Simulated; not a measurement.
# Au2ZnIn, r2SCAN: a self-consistent calculation at fixed positions

Program: an electronic-structure code (development build), plane waves with its own PAW datasets. The cell is a known structure type with other elements put in, at an estimated volume, with no exact symmetry. It was generated, and needn't be a real material.

## Input

Lengths are in Å, energies in eV and positions fractional. Keys for the starting density, mixing and convergence are left out.

```yaml
crystal:
  lattice:
    - [0.00350652, 3.4663673, 3.49622702]
    - [3.48743586, 0.00617217, 3.49356137]
    - [3.48049584, 3.45676164, 0.01311219]
  atoms:
    - { symbol: Au, position: [0.173467, 0.304345, 0.178712] }
    - { symbol: Au, position: [0.83489, 0.812523, 0.699393] }
    - { symbol: Zn, position: [0.418926, 0.522013, 0.618208] }
    - { symbol: In, position: [0.875206, 0.037331, 0.05989] }
kpoints:
  mp_grid: { grid: [5, 5, 5], shift: [0.5, 0.0, 0.0] }
magnetization:
  spin_polarized: false
scf:
  occupations: { method: fermi_dirac }
  lower_state_search: "off"
hamiltonian:
  pseudopotentials: { kind: paw }
  xc: r2scan
basis:
  ecutwfc: 500
```

## Result

- Free energy: -35263.8864 eV per cell, -8815.9716 eV per atom (its zero depends on the PAW datasets)
- Energy extrapolated to zero smearing: -35263.8613 eV per cell
- Valence electrons: 63
- k-points at the start of the run: 63
- Spin: not polarised

Electrons near each atom are the smooth valence density's integral over a sphere (radii in Å: Au 1.40, Zn 1.40, In 1.40). The spheres may overlap, only waves up to 11 Å⁻¹ are summed, and the values aren't ionic charges.

| Atom | Electrons |
|---|---|
| Au 1 | 17.95 |
| Au 2 | 17.95 |
| Zn 3 | 11.39 |
| In 4 | 11.48 |

Long-wave Fourier components of the smooth valence density, as its integral over the cell times exp(-iG·r), in electrons:

| h k l | d, Å | Re | Im |
|---|---|---|---|
| 1 1 1 | 4.023 | -16.0 | 5.27 |
| 1 0 0 | 4.018 | 12.1 | 1.47 |
| 0 1 0 | 4.013 | 0.21 | -1.11 |
| 0 0 1 | 4.003 | 3.32 | 3.79 |
| 1 1 0 | 3.488 | -5.31 | 16.5 |
| 0 1 1 | 3.482 | -13.6 | -12.3 |
| 1 0 1 | 3.458 | -4.16 | -6.46 |
| 1 2 1 | 2.468 | 27.1 | -9.75 |
| 2 1 1 | 2.462 | 19.4 | 5.75 |
| 1 0 -1 | 2.461 | 20.5 | 5.85 |
| 1 -1 0 | 2.455 | 25.0 | 15.3 |
| 1 1 2 | 2.453 | 23.1 | -2.48 |
| 0 1 -1 | 2.450 | 25.9 | -7.80 |
| 2 2 1 | 2.106 | 9.85 | -2.13 |

This state isn't known to be the ground state.
